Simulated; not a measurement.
# Sn2Ti2Pt2O2Na5SNi, a composed functional: a self-consistent calculation at fixed positions

Program: an electronic-structure code (development build), plane waves with its own PAW datasets. The cell is a stack of two films. It was generated, and needn't be a real material.

## Input

Lengths are in Å, energies in eV and positions fractional. Keys for the starting density, mixing and convergence are left out.

```yaml
crystal:
  lattice:
    - [4.360152, 0.038765, 0.002025]
    - [-0.038765, -4.343582, 0.029659]
    - [0.006783, -0.099359, 14.647771]
  atoms:
    - { symbol: Sn, position: [0.354664, 0.898772, 0.05951] }
    - { symbol: Sn, position: [0.854071, 0.41592, 0.238579] }
    - { symbol: Ti, position: [0.864692, 0.389, 0.058539] }
    - { symbol: Ti, position: [0.321313, 0.888279, 0.245215] }
    - { symbol: Pt, position: [0.356166, 0.428983, 0.133444] }
    - { symbol: Pt, position: [0.838878, 0.869745, 0.343312] }
    - { symbol: O, position: [0.270644, 0.437517, 0.762906] }
    - { symbol: O, position: [0.205651, 0.440436, 0.51431] }
    - { symbol: Na, position: [0.725925, 0.434385, 0.786139] }
    - { symbol: Na, position: [0.22658, 0.916166, 0.781878] }
    - { symbol: Na, position: [0.745406, 0.454941, 0.490681] }
    - { symbol: Na, position: [0.268613, 0.893657, 0.50077] }
    - { symbol: S, position: [0.717315, 0.944049, 0.936414] }
    - { symbol: Na, position: [0.228723, 0.40207, 0.926106] }
    - { symbol: Ni, position: [0.218218, 0.42631, 0.639021] }
kpoints:
  mp_grid: { grid: [4, 4, 2], shift: [0.0, 0.5, 0.5] }
magnetization:
  spin_polarized: false
scf:
  occupations: { method: gaussian, width: 0.0223 }
  lower_state_search: "off"
hamiltonian:
  pseudopotentials: { kind: paw }
  xc: { exchange: { b88: 0.5, rpw86: 0.5 }, correlation: pbe }
basis:
  ecutwfc: 420
```

## Result

- Free energy: -57678.5995 eV per cell, -3845.2400 eV per atom (its zero depends on the PAW datasets)
- Energy extrapolated to zero smearing: -57678.5946 eV per cell
- Valence electrons: 169
- k-points at the start of the run: 16
- Spin: not polarised

Electrons near each atom are the smooth valence density's integral over a sphere (radii in Å: Sn 1.40, Ti 1.40, Pt 1.40, O 0.95, Na 1.40, S 1.32, Ni 1.38). The spheres may overlap, only waves up to 11 Å⁻¹ are summed, and the values aren't ionic charges.

| Atom | Electrons |
|---|---|
| Sn 1 | 12.87 |
| Sn 2 | 12.59 |
| Ti 3 | 11.21 |
| Ti 4 | 10.98 |
| Pt 5 | 17.69 |
| Pt 6 | 17.06 |
| O 7 | 5.69 |
| O 8 | 5.64 |
| Na 9 | 8.56 |
| Na 10 | 8.50 |
| Na 11 | 8.57 |
| Na 12 | 8.60 |
| S 13 | 5.40 |
| Na 14 | 8.50 |
| Ni 15 | 18.02 |

Long-wave Fourier components of the smooth valence density, as its integral over the cell times exp(-iG·r), in electrons:

| h k l | d, Å | Re | Im |
|---|---|---|---|
| 0 0 1 | 14.647 | 9.33 | -19.1 |
| 0 0 2 | 7.323 | -6.95 | -18.1 |
| 0 0 3 | 4.882 | -5.96 | -7.52 |
| 1 0 0 | 4.360 | 3.82 | -29.8 |
| 0 1 0 | 4.343 | -31.8 | -5.50 |
| 1 0 1 | 4.180 | 8.92 | -3.15 |
| 0 1 1 | 4.179 | 12.6 | -22.6 |
| 1 0 -1 | 4.177 | -32.9 | -2.94 |
| 0 1 -1 | 4.148 | -12.9 | 5.97 |
| 0 1 2 | 3.758 | -17.8 | 27.0 |
| 1 0 2 | 3.748 | -36.4 | 7.68 |
| 1 0 -2 | 3.744 | 29.3 | -13.7 |
| 0 1 -2 | 3.713 | 18.8 | -31.3 |
| 0 0 4 | 3.662 | 14.5 | -17.7 |

This state isn't known to be the ground state.
